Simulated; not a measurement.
# Rh3LuSiAl4Li2Pd2, PBE: a self-consistent calculation at fixed positions

Program: an electronic-structure code (development build), plane waves with its own PAW datasets. The cell is a stack of two films. It was generated, and needn't be a real material.

## Input

Lengths are in Å, energies in eV and positions fractional. Keys for the starting density, mixing and convergence are left out.

```yaml
crystal:
  lattice:
    - [4.213871, 0.018154, -0.001342]
    - [0.018154, 4.193827, -0.011404]
    - [-0.003439, -0.029213, 10.785598]
  atoms:
    - { symbol: Rh, position: [0.007078, 0.718177, 0.079382], spin: 1.0 }
    - { symbol: Rh, position: [0.567769, 0.721369, 0.303216], spin: 1.0 }
    - { symbol: Rh, position: [0.025681, 0.207311, 0.303205], spin: 1.0 }
    - { symbol: Lu, position: [0.548875, 0.188906, 0.09758] }
    - { symbol: Si, position: [0.070108, 0.701747, 0.288261] }
    - { symbol: Al, position: [0.782708, 0.147277, 0.641424] }
    - { symbol: Al, position: [0.273858, 0.696778, 0.898477] }
    - { symbol: Al, position: [0.288436, 0.651236, 0.645621] }
    - { symbol: Al, position: [0.808158, 0.13291, 0.888934] }
    - { symbol: Li, position: [0.821467, 0.683967, 0.48617] }
    - { symbol: Li, position: [0.267799, 0.172812, 0.769176] }
    - { symbol: Pd, position: [0.296745, 0.186967, 0.507807], spin: 1.0 }
    - { symbol: Pd, position: [0.844126, 0.715465, 0.77626], spin: 1.0 }
kpoints:
  mp_grid: { grid: [4, 4, 2], shift: [0.5, 0.0, 0.0] }
magnetization:
  spin_polarized: true
scf:
  occupations: { method: fermi_dirac }
hamiltonian:
  pseudopotentials: { kind: paw }
  xc: pbe
basis:
  ecutwfc: 420
```

## Result

- Free energy: -51083.8403 eV per cell, -3929.5262 eV per atom (its zero depends on the PAW datasets)
- Energy extrapolated to zero smearing: -51083.7588 eV per cell
- Valence electrons: 134
- k-points at the start of the run: 16
- Spin: collinear, with every site's spin moment under 0.01 μB

Electrons near each atom are the smooth valence density's integral over a sphere (radii in Å: Rh 1.40, Lu 1.40, Si 1.40, Al 1.40, Li 1.40, Pd 1.40). The spheres may overlap, only waves up to 11 Å⁻¹ are summed, and the values aren't ionic charges.

| Atom | Electrons |
|---|---|
| Rh 1 | 16.49 |
| Rh 2 | 16.69 |
| Rh 3 | 16.73 |
| Lu 4 | 22.97 |
| Si 5 | 5.41 |
| Al 6 | 2.45 |
| Al 7 | 2.73 |
| Al 8 | 2.44 |
| Al 9 | 2.78 |
| Li 10 | 3.31 |
| Li 11 | 3.55 |
| Pd 12 | 17.45 |
| Pd 13 | 17.98 |

Long-wave Fourier components of the smooth valence density, as its integral over the cell times exp(-iG·r), in electrons:

| h k l | d, Å | Re | Im |
|---|---|---|---|
| 0 0 1 | 10.786 | 6.36 | -28.1 |
| 0 0 2 | 5.393 | -9.25 | -8.79 |
| 1 0 0 | 4.214 | 1.83 | 5.82 |
| 0 1 0 | 4.194 | 8.55 | -2.24 |
| 1 0 -1 | 3.926 | 2.63 | 6.94 |
| 1 0 1 | 3.924 | -3.04 | 25.4 |
| 0 1 -1 | 3.916 | 12.1 | 13.4 |
| 0 1 1 | 3.901 | -14.0 | 3.96 |
| 0 0 3 | 3.595 | -3.41 | -25.6 |
| 1 0 -2 | 3.321 | -9.23 | -28.9 |
| 1 0 2 | 3.319 | -11.8 | -7.74 |
| 0 1 -2 | 3.319 | 18.5 | -15.3 |
| 0 1 2 | 3.302 | -5.90 | -25.4 |
| 1 1 0 | 2.985 | -28.3 | 11.0 |

This state isn't known to be the ground state.
